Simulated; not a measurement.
# Se3Bi2, r2SCAN: a self-consistent calculation at fixed positions

Program: an electronic-structure code (development build), plane waves with its own PAW datasets. The cell is strained, with displaced atoms. It was generated, and needn't be a real material.

## Input

Lengths are in Å, energies in eV and positions fractional. Keys for the starting density, mixing and convergence are left out.

```yaml
crystal:
  lattice:
    - [0.759657, -3.82379, -0.013465]
    - [0.788824, -1.830529, -3.283281]
    - [8.358626, 3.906744, -0.018535]
  atoms:
    - { symbol: Se, position: [0.459395, 0.772222, 0.621668] }
    - { symbol: Se, position: [0.599532, 0.213166, 0.385759] }
    - { symbol: Se, position: [0.973933, 0.01815, 0.9881] }
    - { symbol: Bi, position: [0.782473, 0.587139, 0.193355] }
    - { symbol: Bi, position: [0.18392, 0.430131, 0.797221] }
kpoints:
  mp_grid: { grid: [6, 6, 2], shift: [0.5, 0.0, 0.5] }
magnetization:
  spin_polarized: false
scf:
  occupations: { method: cold, width: 0.0379 }
  lower_state_search: "off"
hamiltonian:
  pseudopotentials: { kind: paw }
  xc: r2scan
basis:
  ecutwfc: 500
```

## Result

- Free energy: -41256.6139 eV per cell, -8251.3228 eV per atom (its zero depends on the PAW datasets)
- Energy extrapolated to zero smearing: -41256.6139 eV per cell
- Valence electrons: 78
- k-points at the start of the run: 36
- Spin: not polarised

Electrons near each atom are the smooth valence density's integral over a sphere (radii in Å: Se 1.40, Bi 1.40). The spheres may overlap, only waves up to 11 Å⁻¹ are summed, and the values aren't ionic charges.

| Atom | Electrons |
|---|---|
| Se 1 | 15.16 |
| Se 2 | 15.04 |
| Se 3 | 15.29 |
| Bi 4 | 12.81 |
| Bi 5 | 12.92 |

Long-wave Fourier components of the smooth valence density, as its integral over the cell times exp(-iG·r), in electrons:

| h k l | d, Å | Re | Im |
|---|---|---|---|
| 0 0 1 | 8.885 | 1.48 | 1.91 |
| 0 0 2 | 4.442 | -1.66 | 0.88 |
| 1 0 -1 | 3.337 | 6.29 | -1.40 |
| 1 1 0 | 3.326 | 4.86 | -0.87 |
| 1 1 -1 | 3.276 | -0.38 | 2.11 |
| 0 1 0 | 3.275 | 0.59 | -0.29 |
| 1 0 0 | 3.229 | -3.93 | 6.19 |
| 0 1 1 | 3.211 | -3.99 | -0.94 |
| 1 0 -2 | 3.028 | 5.52 | -1.52 |
| 1 1 1 | 2.975 | 7.02 | -1.40 |
| 0 0 3 | 2.962 | 10.9 | 0.34 |
| 0 1 -1 | 2.952 | 10.7 | -0.30 |
| 1 1 -2 | 2.872 | 46.3 | -3.13 |
| 0 1 2 | 2.816 | 45.8 | 0.43 |

This state isn't known to be the ground state.
